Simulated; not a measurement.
# NdGa3, r2SCAN: a self-consistent calculation at fixed positions

Program: an electronic-structure code (development build), plane waves with its own PAW datasets. The cell is a known structure type with other elements put in, then strained and with its atoms displaced. It was generated, and needn't be a real material.

## Input

Lengths are in Å, energies in eV and positions fractional. Keys for the starting density, mixing and convergence are left out.

```yaml
crystal:
  lattice:
    - [4.282879, -0.001068, 0.000486]
    - [-0.001068, 4.290014, -0.006195]
    - [0.000486, -0.006195, 4.302755]
  atoms:
    - { symbol: Nd, position: [0.019561, 0.020387, 0.984954] }
    - { symbol: Ga, position: [0.033397, 0.503507, 0.53341] }
    - { symbol: Ga, position: [0.48736, 0.97585, 0.488496] }
    - { symbol: Ga, position: [0.51679, 0.542632, 0.995852] }
kpoints:
  mp_grid: { grid: [4, 4, 4], shift: [0.5, 0.5, 0.0] }
magnetization:
  spin_polarized: false
scf:
  occupations: { method: fermi_dirac }
  lower_state_search: standard
hamiltonian:
  pseudopotentials: { kind: paw }
  xc: r2scan
basis:
  ecutwfc: 500
```

## Result

- Free energy: -18715.3374 eV per cell, -4678.8343 eV per atom (its zero depends on the PAW datasets)
- Energy extrapolated to zero smearing: -18715.1765 eV per cell
- Valence electrons: 53
- k-points at the start of the run: 32
- Spin: not polarised

Electrons near each atom are the smooth valence density's integral over a sphere (radii in Å: Nd 1.40, Ga 1.40). The spheres may overlap, only waves up to 11 Å⁻¹ are summed, and the values aren't ionic charges.

| Atom | Electrons |
|---|---|
| Nd 1 | 11.68 |
| Ga 2 | 12.03 |
| Ga 3 | 12.02 |
| Ga 4 | 12.02 |

Long-wave Fourier components of the smooth valence density, as its integral over the cell times exp(-iG·r), in electrons:

| h k l | d, Å | Re | Im |
|---|---|---|---|
| 0 0 1 | 4.303 | -1.08 | 2.64 |
| 0 1 0 | 4.290 | -1.14 | 3.47 |
| 1 0 0 | 4.283 | -1.54 | -3.09 |
| 0 1 -1 | 3.042 | -2.51 | 2.20 |
| 1 0 1 | 3.036 | -1.89 | 5.68 |
| 1 0 -1 | 3.035 | -2.70 | -0.18 |
| 0 1 1 | 3.034 | -2.37 | -2.14 |
| 1 -1 0 | 3.032 | -2.56 | 3.86 |
| 1 1 0 | 3.030 | -2.97 | -4.98 |
| 1 -1 1 | 2.481 | 28.3 | -1.14 |
| 1 1 -1 | 2.480 | 28.0 | -3.67 |
| 1 -1 -1 | 2.476 | 28.9 | -0.31 |
| 1 1 1 | 2.475 | 27.3 | -4.54 |
| 0 0 2 | 2.151 | 24.8 | -0.85 |

This state isn't known to be the ground state.
